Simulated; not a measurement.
# N4C4Na4S4, r2SCAN: a self-consistent calculation at fixed positions

Program: an electronic-structure code (development build), plane waves with its own PAW datasets. The cell matches entry 2106749 of the Crystallography Open Database, at 1.034 times its volume per atom.

## Input

Lengths are in Å, energies in eV and positions fractional. Keys for the starting density, mixing and convergence are left out.

```yaml
crystal:
  lattice:
    - [4.080801, 0.0, 0.0]
    - [0.0, 5.664576, 0.0]
    - [0.0, 0.0, 13.426694]
  atoms:
    - { symbol: "N", position: [0.25, 0.70826, 0.06412] }
    - { symbol: "N", position: [0.25, 0.79174, 0.56412] }
    - { symbol: "N", position: [0.75, 0.29174, 0.93588] }
    - { symbol: "N", position: [0.75, 0.20826, 0.43588] }
    - { symbol: C, position: [0.25, 0.88101, 0.11421] }
    - { symbol: C, position: [0.25, 0.61899, 0.61421] }
    - { symbol: C, position: [0.75, 0.11899, 0.88579] }
    - { symbol: C, position: [0.75, 0.38101, 0.38579] }
    - { symbol: Na, position: [0.25, 0.93949, 0.39263] }
    - { symbol: Na, position: [0.25, 0.56051, 0.89263] }
    - { symbol: Na, position: [0.75, 0.06051, 0.60737] }
    - { symbol: Na, position: [0.75, 0.43949, 0.10737] }
    - { symbol: S, position: [0.25, 0.12013, 0.18592] }
    - { symbol: S, position: [0.25, 0.37987, 0.68592] }
    - { symbol: S, position: [0.75, 0.87987, 0.81408] }
    - { symbol: S, position: [0.75, 0.62013, 0.31408] }
kpoints:
  mp_grid: { grid: [5, 3, 2], shift: [0.0, 0.0, 0.5] }
magnetization:
  spin_polarized: false
scf:
  occupations: { method: fermi_dirac }
  lower_state_search: "off"
hamiltonian:
  pseudopotentials: { kind: paw }
  xc: r2scan
basis:
  ecutwfc: 500
```

## Result

- Free energy: -12130.6820 eV per cell, -758.1676 eV per atom (its zero depends on the PAW datasets)
- Energy extrapolated to zero smearing: -12130.6820 eV per cell
- Valence electrons: 96
- k-points at the start of the run: 6
- Spin: not polarised

Electrons near each atom are the smooth valence density's integral over a sphere (radii in Å: N 1.02, C 1.06, Na 1.40, S 1.32). The spheres may overlap, only waves up to 11 Å⁻¹ are summed, and the values aren't ionic charges.

| Atom | Electrons |
|---|---|
| N 1 | 5.30 |
| N 2 | 5.30 |
| N 3 | 5.30 |
| N 4 | 5.30 |
| C 5 | 4.74 |
| C 6 | 4.74 |
| C 7 | 4.74 |
| C 8 | 4.74 |
| Na 9 | 8.24 |
| Na 10 | 8.24 |
| Na 11 | 8.24 |
| Na 12 | 8.24 |
| S 13 | 5.63 |
| S 14 | 5.63 |
| S 15 | 5.63 |
| S 16 | 5.63 |

Long-wave Fourier components of the smooth valence density, as its integral over the cell times exp(-iG·r), in electrons:

| h k l | d, Å | Re | Im |
|---|---|---|---|
| 0 0 2 | 6.713 | 7.95 | 0.00 |
| 0 1 1 | 5.219 | -14.7 | 0.00 |
| 0 1 -1 | 5.219 | -14.7 | 0.00 |
| 0 1 2 | 4.329 | 0.53 | 0.00 |
| 0 1 -2 | 4.329 | -0.53 | 0.00 |
| 0 1 3 | 3.512 | -3.07 | 0.00 |
| 0 1 -3 | 3.512 | -3.07 | 0.00 |
| 1 0 2 | 3.487 | -2.89 | 0.00 |
| 1 0 -2 | 3.487 | 2.89 | 0.00 |
| 0 0 4 | 3.357 | -35.5 | 0.00 |
| 1 1 0 | 3.311 | 22.9 | 0.00 |
| 1 -1 0 | 3.311 | -22.9 | 0.00 |
| 1 1 1 | 3.215 | -26.7 | 0.00 |
| 1 1 -1 | 3.215 | 26.7 | 0.00 |

This state isn't known to be the ground state.
